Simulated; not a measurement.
# I6Cs2Pt, a composed functional: a self-consistent calculation at fixed positions

Program: an electronic-structure code (development build), plane waves with its own PAW datasets. The cell is strained, with displaced atoms. It was generated, and needn't be a real material.

## Input

Lengths are in Å, energies in eV and positions fractional. Keys for the starting density, mixing and convergence are left out.

```yaml
crystal:
  lattice:
    - [0.0556, 5.578911, 5.605816]
    - [5.717063, 0.009471, 5.651945]
    - [5.755513, 5.66349, -0.028979]
  atoms:
    - { symbol: I, position: [0.236311, 0.244109, 0.76196] }
    - { symbol: I, position: [0.758628, 0.764353, 0.234246] }
    - { symbol: I, position: [0.757549, 0.239143, 0.237977] }
    - { symbol: I, position: [0.239153, 0.75752, 0.768978] }
    - { symbol: I, position: [0.235853, 0.752848, 0.241847] }
    - { symbol: I, position: [0.756591, 0.233167, 0.770034] }
    - { symbol: Cs, position: [0.244634, 0.252846, 0.254326] }
    - { symbol: Cs, position: [0.754281, 0.745047, 0.752817] }
    - { symbol: Pt, position: [0.005588, 0.994127, 0.006895] }
kpoints:
  mp_grid: { grid: [2, 2, 2], shift: [0, 0, 0] }
magnetization:
  spin_polarized: false
scf:
  occupations: { method: fermi_dirac, width: 0.04 }
hamiltonian:
  pseudopotentials: { kind: paw }
  xc:
    exchange: hjs_pbesol
    correlation: pbesol
    exx: { coeff: 0.261, omega: 0.273 }
basis:
  ecutwfc: 420
```

## Result

The hybrid ran on the mesh above. Its free energy and density were then corrected to a 3×3×3 mesh, by adding the change that a PBEsol run showed between the two meshes.

- Free energy: -68419.0836 eV per cell, -7602.1204 eV per atom (its zero depends on the PAW datasets)
- Valence electrons: 138
- k-points at the start of the run: 8
- Spin: not polarised

Electrons near each atom are the smooth valence density's integral over a sphere (radii in Å: I 1.40, Cs 1.40, Pt 1.40). The spheres may overlap, only waves up to 11 Å⁻¹ are summed, and the values aren't ionic charges.

| Atom | Electrons |
|---|---|
| I 1 | 15.09 |
| I 2 | 15.09 |
| I 3 | 15.08 |
| I 4 | 15.08 |
| I 5 | 15.12 |
| I 6 | 15.09 |
| Cs 7 | 6.68 |
| Cs 8 | 6.68 |
| Pt 9 | 16.94 |

Long-wave Fourier components of the smooth valence density, as the integral over the cell of the density times exp(-iG·r), in electrons:

| h k l | d, Å | Re | Im |
|---|---|---|---|
| 0 0 1 | 6.589 | 24.1 | -0.80 |
| 1 1 1 | 6.544 | 23.0 | -0.56 |
| 0 1 0 | 6.530 | 21.1 | 0.61 |
| 1 0 0 | 6.459 | 22.1 | -0.44 |
| 0 1 1 | 5.708 | 31.8 | 0.20 |
| 1 1 0 | 5.643 | 31.6 | 2.75 |
| 1 0 1 | 5.615 | 31.6 | -0.11 |
| 1 1 2 | 4.037 | -1.64 | -0.41 |
| 1 2 1 | 4.019 | -2.09 | 2.11 |
| 0 1 -1 | 4.007 | -1.91 | 1.09 |
| 1 0 -1 | 4.007 | -1.92 | 0.96 |
| 1 -1 0 | 3.970 | -2.24 | 0.55 |
| 2 1 1 | 3.954 | -2.10 | -2.61 |
| 0 1 2 | 3.450 | 11.8 | -0.51 |

This state isn't known to be the ground state.
